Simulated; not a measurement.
# YPdSn, a composed functional: a self-consistent calculation at fixed positions

Program: an electronic-structure code (development build), plane waves with its own PAW datasets. The cell is a crystal's, with a point defect. It was generated, and needn't be a real material.

## Input

Lengths are in Å, energies in eV and positions fractional. Keys for the starting density, mixing and convergence are left out.

```yaml
crystal:
  lattice:
    - [-0.01219, 3.37298, 3.378297]
    - [3.383411, 0.029677, 3.33643]
    - [3.430372, 3.378074, -0.017284]
  atoms:
    - { symbol: "Y", position: [0.501647, 0.526307, 0.494229], spin: 0.0 }
    - { symbol: Pd, position: [0.750956, 0.8237, 0.728775], spin: 1.0 }
    - { symbol: Sn, position: [0.024951, 0.003605, 0.967126], spin: 0.0 }
kpoints:
  mp_grid: { grid: [3, 3, 3], shift: [0, 0, 0] }
magnetization:
  spin_polarized: true
scf:
  occupations: { method: fermi_dirac }
hamiltonian:
  pseudopotentials: { kind: paw }
  xc:
    exchange: pbe
    correlation: pbe
    exx: { coeff: 0.249, omega: 0.108 }
basis:
  ecutwfc: 420
```

## Result

The hybrid ran on the mesh above. Its free energy and density were then corrected to a 5×5×5 mesh, by adding the change that a PBE run showed between the two meshes.

- Free energy: -16857.4835 eV per cell, -5619.1612 eV per atom (its zero depends on the PAW datasets)
- Valence electrons: 43
- k-points at the start of the run: 14
- Spin: collinear, with every site's spin moment under 0.01 μB

Electrons near each atom are the smooth valence density's integral over a sphere (radii in Å: Y 1.40, Pd 1.40, Sn 1.40). The spheres may overlap, only waves up to 11 Å⁻¹ are summed, and the values aren't ionic charges.

| Atom | Electrons |
|---|---|
| Y 1 | 8.76 |
| Pd 2 | 17.41 |
| Sn 3 | 12.26 |

Long-wave Fourier components of the smooth valence density, as its integral over the cell times exp(-iG·r), in electrons:

| h k l | d, Å | Re | Im |
|---|---|---|---|
| 0 0 1 | 3.929 | 1.17 | 15.6 |
| 1 0 0 | 3.921 | 3.18 | 12.4 |
| 1 1 1 | 3.903 | -1.31 | -11.9 |
| 0 1 0 | 3.857 | 9.52 | 13.2 |
| 0 1 1 | 3.413 | 2.61 | 5.05 |
| 1 1 0 | 3.366 | 3.20 | 3.14 |
| 1 0 1 | 3.361 | 2.13 | -1.03 |
| 1 0 -1 | 2.417 | 19.4 | -3.82 |
| 1 1 2 | 2.407 | 19.4 | -0.80 |
| 2 1 1 | 2.387 | 19.0 | -4.54 |
| 1 -1 0 | 2.382 | 18.5 | 3.83 |
| 1 2 1 | 2.376 | 16.5 | -7.77 |
| 0 1 -1 | 2.369 | 17.6 | -7.42 |
| 0 1 2 | 2.067 | 0.42 | -5.20 |

This state isn't known to be the ground state.
